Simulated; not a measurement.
# SmNi2Sn2, PBE +U: a self-consistent calculation at fixed positions

Program: an electronic-structure code (development build), plane waves with its own PAW datasets. The cell is strained, with displaced atoms. It was generated, and needn't be a real material.

## Input

Lengths are in Å, energies in eV and positions fractional. Keys for the starting density, mixing and convergence are left out.

```yaml
crystal:
  lattice:
    - [0.037052, 4.28545, -0.007339]
    - [4.57542, 0.037052, 0.000191]
    - [2.306016, 2.169683, -5.254415]
  atoms:
    - { symbol: Sm, position: [0.979433, 0.992071, 0.024081], spin: 5.0 }
    - { symbol: Ni, position: [0.751986, 0.264589, 0.500565], spin: 2.0 }
    - { symbol: Ni, position: [0.232412, 0.78031, 0.483136], spin: 2.0 }
    - { symbol: Sn, position: [0.384284, 0.376826, 0.241128] }
    - { symbol: Sn, position: [0.604743, 0.621459, 0.770415] }
kpoints:
  mp_grid: { grid: [5, 4, 4], shift: [0.5, 0.0, 0.0] }
magnetization:
  spin_polarized: true
scf:
  occupations: { method: gaussian, width: 0.035 }
hamiltonian:
  pseudopotentials: { kind: paw }
  xc: pbe
  hubbard:
    projectors: all-electron-ortho-atomic
    sites:
      - { species: Ni, l: d, u: 3.19, j: 0.84 }
      - { species: Sm, l: f, u: 6.73, j: 0.54 }
basis:
  ecutwfc: 420
```

## Result

- Free energy: -31970.6006 eV per cell, -6394.1201 eV per atom (its zero depends on the PAW datasets)
- Energy extrapolated to zero smearing: -31970.5996 eV per cell
- Valence electrons: 80
- k-points at the start of the run: 42
- Spin: collinear
- Total spin moment of the cell: about 7.2 μB

Electrons near each atom are the smooth valence density's integral over a sphere (radii in Å: Sm 1.40, Ni 1.38, Sn 1.40). The spheres may overlap, only waves up to 11 Å⁻¹ are summed, and the values aren't ionic charges. The spin moments are the program's own, from other spheres that don't overlap.

| Atom | Electrons | Spin moment, μB |
|---|---|---|
| Sm 1 | 13.82 | 5.88 |
| Ni 2 | 17.55 | 0.54 |
| Ni 3 | 17.55 | 0.54 |
| Sn 4 | 12.62 | 0.01 |
| Sn 5 | 12.54 | 0.01 |

Long-wave Fourier components of the smooth valence density, as its integral over the cell times exp(-iG·r), in electrons:

| h k l | d, Å | Re | Im |
|---|---|---|---|
| 0 0 1 | 5.251 | -17.9 | -3.68 |
| 0 1 0 | 4.194 | -1.97 | 0.27 |
| 0 1 1 | 4.194 | -4.17 | -0.68 |
| 1 0 1 | 3.972 | -6.67 | -0.57 |
| 1 0 0 | 3.963 | -2.60 | 0.98 |
| 1 1 1 | 3.154 | -1.63 | 1.46 |
| 1 -1 0 | 3.102 | -1.29 | -4.02 |
| 0 1 -1 | 2.780 | 14.9 | 2.56 |
| 0 1 2 | 2.780 | 15.1 | -2.57 |
| 1 0 2 | 2.715 | 21.7 | -1.08 |
| 1 0 -1 | 2.707 | 15.8 | 2.78 |
| 1 1 2 | 2.707 | 34.7 | -0.75 |
| 1 1 0 | 2.701 | 35.2 | -0.90 |
| 1 -1 1 | 2.673 | 32.6 | 5.50 |

This state isn't known to be the ground state. An open f shell has many self-consistent states, and a run often ends in a higher one.
